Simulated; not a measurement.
# B3Na4P8K8, r2SCAN: a self-consistent calculation at fixed positions

Program: an electronic-structure code (development build), plane waves with its own PAW datasets. The cell is a crystal's, with a point defect. It was generated, and needn't be a real material.

## Input

Lengths are in Å, energies in eV and positions fractional. Keys for the starting density, mixing and convergence are left out.

```yaml
crystal:
  lattice:
    - [6.474709, 7.18081, 0.001307]
    - [6.445238, -2.368938, 0.115138]
    - [-0.216018, -2.26964, -9.966494]
  atoms:
    - { symbol: B, position: [0.264515, 0.745202, 0.993197] }
    - { symbol: B, position: [0.766744, 0.247696, 0.005051] }
    - { symbol: Na, position: [0.097412, 0.400498, 0.865421] }
    - { symbol: Na, position: [0.546595, 0.89569, 0.85811] }
    - { symbol: Na, position: [0.420273, 0.158584, 0.159519] }
    - { symbol: Na, position: [0.922111, 0.591171, 0.152811] }
    - { symbol: P, position: [0.423207, 0.909036, 0.381066] }
    - { symbol: P, position: [0.934643, 0.353042, 0.346614] }
    - { symbol: P, position: [0.064363, 0.598581, 0.611494] }
    - { symbol: P, position: [0.552596, 0.131705, 0.608496] }
    - { symbol: K, position: [0.918643, 0.922702, 0.828082] }
    - { symbol: K, position: [0.414231, 0.40722, 0.81887] }
    - { symbol: K, position: [0.582844, 0.569361, 0.171168] }
    - { symbol: K, position: [0.074596, 0.088226, 0.175951] }
    - { symbol: B, position: [0.504128, 0.023811, 0.502209] }
    - { symbol: P, position: [0.212747, 0.542332, 0.0768] }
    - { symbol: P, position: [0.717746, 0.091059, 0.094151] }
    - { symbol: P, position: [0.283028, 0.948427, 0.904506] }
    - { symbol: P, position: [0.801749, 0.41238, 0.899787] }
    - { symbol: K, position: [0.793952, 0.96364, 0.39791] }
    - { symbol: K, position: [0.295471, 0.457844, 0.417037] }
    - { symbol: K, position: [0.720688, 0.52421, 0.59304] }
    - { symbol: K, position: [0.20023, 0.017989, 0.594033] }
kpoints:
  mp_grid: { grid: [2, 3, 2], shift: [0.5, 0.0, 0.5] }
magnetization:
  spin_polarized: false
scf:
  occupations: { method: gaussian, width: 0.045 }
  lower_state_search: "off"
hamiltonian:
  pseudopotentials: { kind: paw }
  xc: r2scan
basis:
  ecutwfc: 500
```

## Result

- Free energy: -24842.1977 eV per cell, -1080.0956 eV per atom (its zero depends on the PAW datasets)
- Energy extrapolated to zero smearing: -24842.1918 eV per cell
- Valence electrons: 157
- k-points at the start of the run: 6
- Spin: not polarised

Electrons near each atom are the smooth valence density's integral over a sphere (radii in Å: B 1.15, Na 1.40, P 1.39, K 1.40). The spheres may overlap, only waves up to 11 Å⁻¹ are summed, and the values aren't ionic charges.

| Atom | Electrons |
|---|---|
| B 1 | 3.01 |
| B 2 | 3.43 |
| Na 3 | 8.38 |
| Na 4 | 8.29 |
| Na 5 | 8.34 |
| Na 6 | 8.38 |
| P 7 | 4.78 |
| P 8 | 4.18 |
| P 9 | 4.12 |
| P 10 | 5.23 |
| K 11 | 7.84 |
| K 12 | 7.85 |
| K 13 | 7.85 |
| K 14 | 7.90 |
| B 15 | 3.77 |
| P 16 | 4.67 |
| P 17 | 4.93 |
| P 18 | 4.83 |
| P 19 | 4.84 |
| K 20 | 7.85 |
| K 21 | 7.87 |
| K 22 | 7.83 |
| K 23 | 7.85 |

Long-wave Fourier components of the smooth valence density, as its integral over the cell times exp(-iG·r), in electrons:

| h k l | d, Å | Re | Im |
|---|---|---|---|
| 0 0 1 | 9.989 | 13.1 | -1.35 |
| 1 0 0 | 8.775 | -1.74 | -2.74 |
| 1 0 -1 | 7.406 | -0.22 | 0.64 |
| 1 1 0 | 6.449 | -14.5 | 1.82 |
| 0 1 0 | 6.330 | 0.15 | -7.80 |
| 1 0 1 | 5.999 | 6.57 | -1.86 |
| 0 1 1 | 5.655 | -8.46 | -0.90 |
| 1 1 -1 | 5.505 | 2.87 | -1.04 |
| 1 1 1 | 5.335 | -0.81 | -0.50 |
| 0 1 -1 | 5.084 | -1.03 | -2.81 |
| 0 0 2 | 4.995 | -0.72 | 0.89 |
| 1 0 -2 | 4.794 | -4.98 | -1.04 |
| 2 1 0 | 4.513 | 6.26 | 0.99 |
| 1 -1 0 | 4.392 | -0.14 | -1.67 |

This state isn't known to be the ground state.
